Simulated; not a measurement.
# Si2Ir2Cl, r2SCAN0: a self-consistent calculation at fixed positions

Program: an electronic-structure code (development build), plane waves with its own PAW datasets. The cell is a known structure type with other elements put in, at an estimated volume. It was generated, and needn't be a real material.

## Input

Lengths are in Å, energies in eV and positions fractional. Keys for the starting density, mixing and convergence are left out.

```yaml
crystal:
  lattice:
    - [0.0, 4.103351, 0.0]
    - [4.103351, 0.0, 0.0]
    - [2.051675, 2.051675, -4.808463]
  atoms:
    - { symbol: Si, position: [0.381, 0.381, 0.238] }
    - { symbol: Si, position: [0.619, 0.619, 0.762] }
    - { symbol: Ir, position: [0.75, 0.25, 0.5] }
    - { symbol: Ir, position: [0.25, 0.75, 0.5] }
    - { symbol: Cl, position: [0.0, 0.0, 0.0] }
kpoints:
  mp_grid: { grid: [3, 3, 2], shift: [0, 0, 0] }
magnetization:
  spin_polarized: false
scf:
  occupations: { method: fermi_dirac, width: 0.0364 }
hamiltonian:
  pseudopotentials: { kind: paw }
  xc: r2scan0
basis:
  ecutwfc: 500
```

## Result

The hybrid ran on the mesh above. Its free energy and density were then corrected to a 5×5×4 mesh, by adding the change that an r2SCAN run showed between the two meshes.

- Free energy: -26252.2594 eV per cell, -5250.4519 eV per atom (its zero depends on the PAW datasets)
- Valence electrons: 49
- k-points at the start of the run: 8
- Spin: not polarised

Electrons near each atom are the smooth valence density's integral over a sphere (radii in Å: Si 1.40, Ir 1.40, Cl 1.28). The spheres may overlap, only waves up to 11 Å⁻¹ are summed, and the values aren't ionic charges.

| Atom | Electrons |
|---|---|
| Si 1 | 3.90 |
| Si 2 | 3.90 |
| Ir 3 | 16.23 |
| Ir 4 | 16.23 |
| Cl 5 | 6.18 |

Long-wave Fourier components of the smooth valence density, as its integral over the cell times exp(-iG·r), in electrons:

| h k l | d, Å | Re | Im |
|---|---|---|---|
| 0 0 1 | 4.809 | -21.6 | 0.00 |
| 0 1 0 | 3.774 | 2.01 | 0.00 |
| 1 0 0 | 3.774 | 2.01 | 0.00 |
| 0 1 1 | 3.774 | 2.01 | 0.00 |
| 1 0 1 | 3.774 | 2.01 | 0.00 |
| 1 1 1 | 2.901 | -14.1 | 0.00 |
| 1 -1 0 | 2.901 | -14.1 | 0.00 |
| 0 1 -1 | 2.526 | 3.40 | 0.00 |
| 1 0 -1 | 2.526 | 3.40 | 0.00 |
| 0 1 2 | 2.526 | 3.41 | 0.00 |
| 1 0 2 | 2.526 | 3.41 | 0.00 |
| 1 1 0 | 2.484 | 18.7 | 0.00 |
| 1 -1 1 | 2.484 | 18.7 | 0.00 |
| 1 -1 -1 | 2.484 | 18.7 | 0.00 |

This state isn't known to be the ground state.
